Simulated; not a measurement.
# ThSe, r2SCAN: a self-consistent calculation at fixed positions

Program: an electronic-structure code (development build), plane waves with its own PAW datasets. The cell is a known structure type with other elements put in, at an estimated volume. It was generated, and needn't be a real material.

## Input

Lengths are in Å, energies in eV and positions fractional. Keys for the starting density, mixing and convergence are left out.

```yaml
crystal:
  lattice:
    - [0.0, 2.998699, 2.998699]
    - [2.998699, 0.0, 2.998699]
    - [2.998699, 2.998699, 0.0]
  atoms:
    - { symbol: Th, position: [0.0, 0.0, 0.0] }
    - { symbol: Se, position: [0.5, 0.5, 0.5] }
kpoints:
  mp_grid: { grid: [5, 5, 5], shift: [0.0, 0.0, 0.0] }
magnetization:
  spin_polarized: false
scf:
  occupations: { method: fermi_dirac }
  lower_state_search: "off"
hamiltonian:
  pseudopotentials: { kind: paw }
  xc: r2scan
basis:
  ecutwfc: 500
```

## Result

- Free energy: -18726.1031 eV per cell, -9363.0516 eV per atom (its zero depends on the PAW datasets)
- Energy extrapolated to zero smearing: -18726.0693 eV per cell
- Valence electrons: 28
- k-points at the start of the run: 10
- Spin: not polarised

Electrons near each atom are the smooth valence density's integral over a sphere (radii in Å: Th 1.40, Se 1.40). The spheres may overlap, only waves up to 11 Å⁻¹ are summed, and the values aren't ionic charges.

| Atom | Electrons |
|---|---|
| Th 1 | 8.54 |
| Se 2 | 15.33 |

Long-wave Fourier components of the smooth valence density, as its integral over the cell times exp(-iG·r), in electrons:

| h k l | d, Å | Re | Im |
|---|---|---|---|
| 0 0 1 | 3.463 | -6.96 | 0.00 |
| 0 1 0 | 3.463 | -6.96 | 0.00 |
| 1 0 0 | 3.463 | -6.96 | 0.00 |
| 1 1 1 | 3.463 | -6.96 | 0.00 |
| 0 1 1 | 2.999 | 14.6 | 0.00 |
| 1 0 1 | 2.999 | 14.6 | 0.00 |
| 1 1 0 | 2.999 | 14.6 | 0.00 |
| 0 1 -1 | 2.120 | 9.64 | 0.00 |
| 1 0 -1 | 2.120 | 9.64 | 0.00 |
| 1 1 2 | 2.120 | 9.64 | 0.00 |
| 1 -1 0 | 2.120 | 9.64 | 0.00 |
| 1 2 1 | 2.120 | 9.64 | 0.00 |
| 2 1 1 | 2.120 | 9.64 | 0.00 |
| 0 1 2 | 1.808 | -6.40 | 0.00 |

This state isn't known to be the ground state.
